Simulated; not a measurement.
# Sb2B2Yb, r2SCAN: a self-consistent calculation at fixed positions

Program: an electronic-structure code (development build), plane waves with its own PAW datasets. The cell is a known structure type with other elements put in, then strained and with its atoms displaced. It was generated, and needn't be a real material.

## Input

Lengths are in Å, energies in eV and positions fractional. Keys for the starting density, mixing and convergence are left out.

```yaml
crystal:
  lattice:
    - [2.126912, 3.705841, -0.006569]
    - [-2.129802, 3.70751, 0.001161]
    - [-0.012738, -0.005144, 7.023851]
  atoms:
    - { symbol: Sb, position: [0.349699, 0.310372, 0.257995] }
    - { symbol: Sb, position: [0.694877, 0.65529, 0.708583] }
    - { symbol: B, position: [0.251024, 0.374908, 0.649218] }
    - { symbol: B, position: [0.610689, 0.740636, 0.329106] }
    - { symbol: Yb, position: [0.015088, 0.02496, 0.01031] }
kpoints:
  mp_grid: { grid: [5, 5, 3], shift: [0.5, 0.5, 0.0] }
magnetization:
  spin_polarized: false
scf:
  occupations: { method: methfessel_paxton, width: 0.0104 }
  lower_state_search: standard
hamiltonian:
  pseudopotentials: { kind: paw }
  xc: r2scan
basis:
  ecutwfc: 500
```

## Result

- Free energy: -27113.5662 eV per cell, -5422.7132 eV per atom (its zero depends on the PAW datasets)
- Energy extrapolated to zero smearing: -27113.5662 eV per cell
- Valence electrons: 60
- k-points at the start of the run: 38
- Spin: not polarised

Electrons near each atom are the smooth valence density's integral over a sphere (radii in Å: Sb 1.40, B 1.15, Yb 1.40). The spheres may overlap, only waves up to 11 Å⁻¹ are summed, and the values aren't ionic charges.

| Atom | Electrons |
|---|---|
| Sb 1 | 13.28 |
| Sb 2 | 13.23 |
| B 3 | 2.43 |
| B 4 | 2.41 |
| Yb 5 | 22.07 |

Long-wave Fourier components of the smooth valence density, as its integral over the cell times exp(-iG·r), in electrons:

| h k l | d, Å | Re | Im |
|---|---|---|---|
| 0 0 1 | 7.024 | 15.0 | -2.06 |
| 1 1 0 | 3.707 | 3.81 | -4.35 |
| 0 1 0 | 3.693 | 7.09 | -3.43 |
| 1 0 0 | 3.690 | 7.27 | -1.02 |
| 0 0 2 | 3.512 | -2.20 | -6.49 |
| 1 1 -1 | 3.280 | 6.10 | -1.32 |
| 1 1 1 | 3.276 | 32.6 | -4.25 |
| 1 0 -1 | 3.272 | 33.2 | -5.43 |
| 0 1 1 | 3.272 | 4.74 | -7.91 |
| 0 1 -1 | 3.265 | 33.6 | -0.86 |
| 1 0 1 | 3.262 | 4.36 | -0.81 |
| 1 1 -2 | 2.551 | 25.6 | -4.61 |
| 1 0 -2 | 2.549 | 19.2 | 0.17 |
| 0 1 2 | 2.548 | 23.3 | -0.50 |

This state isn't known to be the ground state.
